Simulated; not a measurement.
# RuLaO2, HSE06: a self-consistent calculation at fixed positions

Program: an electronic-structure code (development build), plane waves with its own PAW datasets. The cell is a known structure type with other elements put in, then strained and with its atoms displaced. It was generated, and needn't be a real material.

## Input

Lengths are in Å, energies in eV and positions fractional. Keys for the starting density, mixing and convergence are left out.

```yaml
crystal:
  lattice:
    - [1.673954, 2.791966, 0.054258]
    - [-1.582419, 2.739118, 0.125508]
    - [-0.160285, -1.654655, 6.019545]
  atoms:
    - { symbol: Ru, position: [0.484763, 0.522158, 0.473308], spin: 2.0 }
    - { symbol: La, position: [0.009302, 0.985273, 0.022709], spin: 0.0 }
    - { symbol: O, position: [0.272023, 0.197038, 0.708435], spin: 0.0 }
    - { symbol: O, position: [0.781435, 0.770564, 0.279127], spin: 0.0 }
kpoints:
  mp_grid: { grid: [4, 4, 2], shift: [0, 0, 0] }
magnetization:
  spin_polarized: true
scf:
  occupations: { method: cold, width: 0.0305 }
hamiltonian:
  pseudopotentials: { kind: paw }
  xc: hse06
basis:
  ecutwfc: 420
```

## Result

The hybrid ran on the mesh above. Its free energy and density were then corrected to a 6×6×3 mesh, by adding the change that a PBE run showed between the two meshes.

- Free energy: -13268.8866 eV per cell, -3317.2216 eV per atom (its zero depends on the PAW datasets)
- Valence electrons: 39
- k-points at the start of the run: 20
- Spin: collinear, with every site's spin moment under 0.01 μB

Electrons near each atom are the smooth valence density's integral over a sphere (radii in Å: Ru 1.40, La 1.40, O 0.95). The spheres may overlap, only waves up to 11 Å⁻¹ are summed, and the values aren't ionic charges.

| Atom | Electrons |
|---|---|
| Ru 1 | 14.89 |
| La 2 | 8.50 |
| O 3 | 5.61 |
| O 4 | 5.76 |

Long-wave Fourier components of the smooth valence density, as its integral over the cell times exp(-iG·r), in electrons:

| h k l | d, Å | Re | Im |
|---|---|---|---|
| 0 0 1 | 6.066 | -7.97 | -3.56 |
| 0 0 2 | 3.033 | 4.99 | 1.38 |
| 1 0 0 | 2.809 | -5.23 | -1.17 |
| 0 1 0 | 2.758 | -3.51 | 1.73 |
| 1 0 -1 | 2.721 | 4.07 | 1.32 |
| 1 1 -1 | 2.703 | -5.65 | 2.48 |
| 1 1 0 | 2.690 | 3.93 | 0.30 |
| 0 1 -1 | 2.591 | 2.76 | -2.39 |
| 0 1 1 | 2.437 | 17.0 | 1.07 |
| 1 0 1 | 2.406 | 17.0 | 0.57 |
| 1 1 -2 | 2.295 | 15.6 | -2.99 |
| 1 1 1 | 2.271 | -1.69 | -1.21 |
| 1 0 -2 | 2.248 | -2.09 | 1.45 |
| 0 1 -2 | 2.128 | -2.83 | 3.60 |

This state isn't known to be the ground state.
